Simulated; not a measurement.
# NaRb3Be2F8Cu, PBE: a self-consistent calculation at fixed positions

Program: an electronic-structure code (development build), plane waves with its own PAW datasets. The cell is a crystal's, with a point defect. It was generated, and needn't be a real material.

## Input

Lengths are in Å, energies in eV and positions fractional. Keys for the starting density, mixing and convergence are left out.

```yaml
crystal:
  lattice:
    - [5.998217, 0.009932, 0.020471]
    - [-2.990507, 5.180158, -0.058669]
    - [0.026646, -0.072795, 7.738901]
  atoms:
    - { symbol: Na, position: [0.002879, 0.013608, 0.004126], spin: 0.0 }
    - { symbol: Rb, position: [0.000889, 0.005984, 0.496987], spin: 0.0 }
    - { symbol: Rb, position: [0.33959, 0.671447, 0.145155], spin: 0.0 }
    - { symbol: Rb, position: [0.672109, 0.335152, 0.862414], spin: 0.0 }
    - { symbol: Be, position: [0.33542, 0.681672, 0.743829], spin: 0.0 }
    - { symbol: Be, position: [0.667692, 0.335919, 0.269019], spin: 0.0 }
    - { symbol: F, position: [0.33355, 0.659709, 0.540743], spin: 0.0 }
    - { symbol: F, position: [0.671375, 0.317545, 0.442586], spin: 0.0 }
    - { symbol: F, position: [0.211735, 0.828362, 0.831357], spin: 0.0 }
    - { symbol: F, position: [0.183887, 0.388556, 0.823438], spin: 0.0 }
    - { symbol: F, position: [0.609337, 0.791647, 0.830014], spin: 0.0 }
    - { symbol: F, position: [0.813414, 0.176996, 0.156469], spin: 0.0 }
    - { symbol: F, position: [0.389928, 0.171368, 0.172559], spin: 0.0 }
    - { symbol: F, position: [0.82412, 0.629681, 0.168116], spin: 0.0 }
    - { symbol: Cu, position: [0.987158, 0.482162, 0.54006], spin: 1.0 }
kpoints:
  mp_grid: { grid: [4, 4, 3], shift: [0.0, 0.0, 0.5] }
magnetization:
  spin_polarized: true
scf:
  occupations: { method: fermi_dirac }
hamiltonian:
  pseudopotentials: { kind: paw }
  xc: pbe
total_charge: 2
basis:
  ecutwfc: 420
```

## Result

- Free energy: -24589.6674 eV per cell, -1639.3112 eV per atom (its zero depends on the PAW datasets)
- Energy extrapolated to zero smearing: -24589.5573 eV per cell
- Valence electrons: 113
- k-points at the start of the run: 26
- Spin: collinear
- Total spin moment of the cell: about 0.9 μB

Electrons near each atom are the smooth valence density's integral over a sphere (radii in Å: Na 1.40, Rb 1.40, Be 1.31, F 0.96, Cu 1.40). The spheres may overlap, only waves up to 11 Å⁻¹ are summed, and the values aren't ionic charges. The spin moments are the program's own, from other spheres that don't overlap.

| Atom | Electrons | Spin moment, μB |
|---|---|---|
| Na 1 | 8.30 | 0.00 |
| Rb 2 | 7.40 | 0.00 |
| Rb 3 | 7.44 | 0.00 |
| Rb 4 | 7.44 | 0.00 |
| Be 5 | 5.19 | 0.00 |
| Be 6 | 5.27 | 0.00 |
| F 7 | 6.75 | 0.03 |
| F 8 | 6.84 | 0.01 |
| F 9 | 6.71 | 0.03 |
| F 10 | 6.67 | 0.07 |
| F 11 | 6.70 | 0.05 |
| F 12 | 6.65 | 0.10 |
| F 13 | 6.68 | 0.06 |
| F 14 | 6.66 | 0.05 |
| Cu 15 | 18.84 | 0.33 |

Long-wave Fourier components of the smooth valence density, as its integral over the cell times exp(-iG·r), in electrons:

| h k l | d, Å | Re | Im |
|---|---|---|---|
| 0 0 1 | 7.738 | 0.14 | 3.59 |
| 1 0 0 | 5.200 | 16.7 | 1.01 |
| 0 1 0 | 5.184 | -14.8 | -1.99 |
| 1 -1 0 | 5.184 | -18.4 | 2.21 |
| 0 1 -1 | 4.345 | 28.8 | 7.70 |
| 1 -1 1 | 4.338 | 8.74 | -4.36 |
| 1 0 -1 | 4.323 | -21.8 | -3.97 |
| 1 0 1 | 4.309 | -2.16 | 2.94 |
| 1 -1 -1 | 4.277 | 29.3 | 2.87 |
| 0 1 1 | 4.270 | 11.5 | -3.86 |
| 0 0 2 | 3.869 | 13.3 | -7.23 |
| 0 1 -2 | 3.129 | -6.02 | -8.51 |
| 1 -1 2 | 3.124 | -2.72 | 7.96 |
| 1 0 -2 | 3.109 | 22.3 | 10.9 |

This state isn't known to be the ground state.
